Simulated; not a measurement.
# FeO3La, a composed functional: a self-consistent calculation at fixed positions

Program: an electronic-structure code (development build), plane waves with its own PAW datasets. The cell matches entry 1542144 of the Crystallography Open Database, at 0.994 times its volume per atom.

## Input

Lengths are in Å, energies in eV and positions fractional. Keys for the starting density, mixing and convergence are left out.

```yaml
crystal:
  lattice:
    - [3.882069, 0.0, 0.0]
    - [0.0, 3.882069, 0.0]
    - [0.0, 0.0, 3.882069]
  atoms:
    - { symbol: Fe, position: [0.5, 0.5, 0.5] }
    - { symbol: O, position: [0.5, 0.5, 0.0] }
    - { symbol: O, position: [0.0, 0.5, 0.5] }
    - { symbol: O, position: [0.5, 0.0, 0.5] }
    - { symbol: La, position: [0.0, 0.0, 0.0] }
kpoints:
  mp_grid: { grid: [5, 5, 5], shift: [0.5, 0.5, 0.5] }
magnetization:
  spin_polarized: false
scf:
  occupations: { method: fermi_dirac }
  lower_state_search: "off"
hamiltonian:
  pseudopotentials: { kind: paw }
  xc: { exchange: { slater: 0.69, pbe: 0.31 }, correlation: pbesol }
basis:
  ecutwfc: 420
```

## Result

- Free energy: -12189.2981 eV per cell, -2437.8596 eV per atom (its zero depends on the PAW datasets)
- Energy extrapolated to zero smearing: -12189.1877 eV per cell
- Valence electrons: 45
- k-points at the start of the run: 10
- Spin: not polarised

Electrons near each atom are the smooth valence density's integral over a sphere (radii in Å: Fe 1.40, O 0.95, La 1.40). The spheres may overlap, only waves up to 11 Å⁻¹ are summed, and the values aren't ionic charges.

| Atom | Electrons |
|---|---|
| Fe 1 | 16.78 |
| O 2 | 5.63 |
| O 3 | 5.63 |
| O 4 | 5.63 |
| La 5 | 8.09 |

Long-wave Fourier components of the smooth valence density, as the integral over the cell of the density times exp(-iG·r), in electrons:

| h k l | d, Å | Re | Im |
|---|---|---|---|
| 0 0 1 | 3.882 | -12.1 | 0.00 |
| 0 1 0 | 3.882 | -12.1 | 0.00 |
| 1 0 0 | 3.882 | -12.1 | 0.00 |
| 0 1 1 | 2.745 | 9.92 | 0.00 |
| 0 1 -1 | 2.745 | 9.92 | 0.00 |
| 1 0 1 | 2.745 | 9.92 | 0.00 |
| 1 0 -1 | 2.745 | 9.92 | 0.00 |
| 1 1 0 | 2.745 | 9.92 | 0.00 |
| 1 -1 0 | 2.745 | 9.92 | 0.00 |
| 1 1 1 | 2.241 | 3.15 | 0.00 |
| 1 1 -1 | 2.241 | 3.15 | 0.00 |
| 1 -1 1 | 2.241 | 3.15 | 0.00 |
| 1 -1 -1 | 2.241 | 3.15 | 0.00 |
| 0 0 2 | 1.941 | 17.8 | 0.00 |

This state isn't known to be the ground state. Spin polarisation was switched off, and a magnetic state may lie much lower.
